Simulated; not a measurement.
# Ag3Tb3Ge3, PBE: a self-consistent calculation at fixed positions

Program: an electronic-structure code (development build), plane waves with its own PAW datasets. The cell is strained, with displaced atoms. It was generated, and needn't be a real material.

## Input

Lengths are in Å, energies in eV and positions fractional. Keys for the starting density, mixing and convergence are left out.

```yaml
crystal:
  lattice:
    - [7.305962, -0.09002, -0.033788]
    - [-3.730941, 6.35237, 0.055418]
    - [-0.019556, 0.025746, 4.337076]
  atoms:
    - { symbol: Ag, position: [0.99363, 0.986043, 0.986081] }
    - { symbol: Tb, position: [0.558212, 0.948038, 0.973867] }
    - { symbol: Tb, position: [0.402593, 0.408291, 0.96134] }
    - { symbol: Tb, position: [0.987654, 0.573816, 0.00105] }
    - { symbol: Ge, position: [0.233177, 0.010389, 0.473871] }
    - { symbol: Ge, position: [0.760304, 0.763166, 0.476037] }
    - { symbol: Ge, position: [0.970029, 0.251838, 0.457886] }
    - { symbol: Ag, position: [0.328429, 0.650462, 0.483307] }
    - { symbol: Ag, position: [0.659734, 0.305861, 0.487899] }
kpoints:
  mp_grid: { grid: [3, 3, 4], shift: [0.5, 0.5, 0.0] }
magnetization:
  spin_polarized: false
scf:
  occupations: { method: fermi_dirac }
  lower_state_search: "off"
hamiltonian:
  pseudopotentials: { kind: paw }
  xc: pbe
basis:
  ecutwfc: 420
```

## Result

- Free energy: -65475.9363 eV per cell, -7275.1040 eV per atom (its zero depends on the PAW datasets)
- Energy extrapolated to zero smearing: -65474.6589 eV per cell
- Valence electrons: 156
- k-points at the start of the run: 19
- Spin: not polarised

Electrons near each atom are the smooth valence density's integral over a sphere (radii in Å: Ag 1.40, Tb 1.40, Ge 1.40). The spheres may overlap, only waves up to 11 Å⁻¹ are summed, and the values aren't ionic charges.

| Atom | Electrons |
|---|---|
| Ag 1 | 18.18 |
| Tb 2 | 16.84 |
| Tb 3 | 16.82 |
| Tb 4 | 16.85 |
| Ge 5 | 12.81 |
| Ge 6 | 12.83 |
| Ge 7 | 12.88 |
| Ag 8 | 18.20 |
| Ag 9 | 18.21 |

Long-wave Fourier components of the smooth valence density, as its integral over the cell times exp(-iG·r), in electrons:

| h k l | d, Å | Re | Im |
|---|---|---|---|
| 1 -1 0 | 6.389 | 1.10 | 3.81 |
| 0 1 0 | 6.306 | 1.66 | 2.13 |
| 1 0 0 | 6.254 | 1.90 | 0.14 |
| 0 0 1 | 4.337 | -6.13 | -2.26 |
| 1 -2 0 | 3.683 | 23.8 | -2.57 |
| 2 -1 0 | 3.652 | 14.0 | -11.5 |
| 1 -1 -1 | 3.611 | 10.0 | -2.84 |
| 1 1 0 | 3.605 | 13.2 | 4.85 |
| 0 1 1 | 3.593 | 5.60 | 6.73 |
| 1 0 -1 | 3.567 | 6.02 | 2.59 |
| 1 -1 1 | 3.565 | 10.1 | 2.76 |
| 1 0 1 | 3.561 | 8.00 | -7.77 |
| 0 1 -1 | 3.554 | 5.87 | 6.47 |
| 2 -2 0 | 3.195 | 12.9 | -6.19 |

This state isn't known to be the ground state.
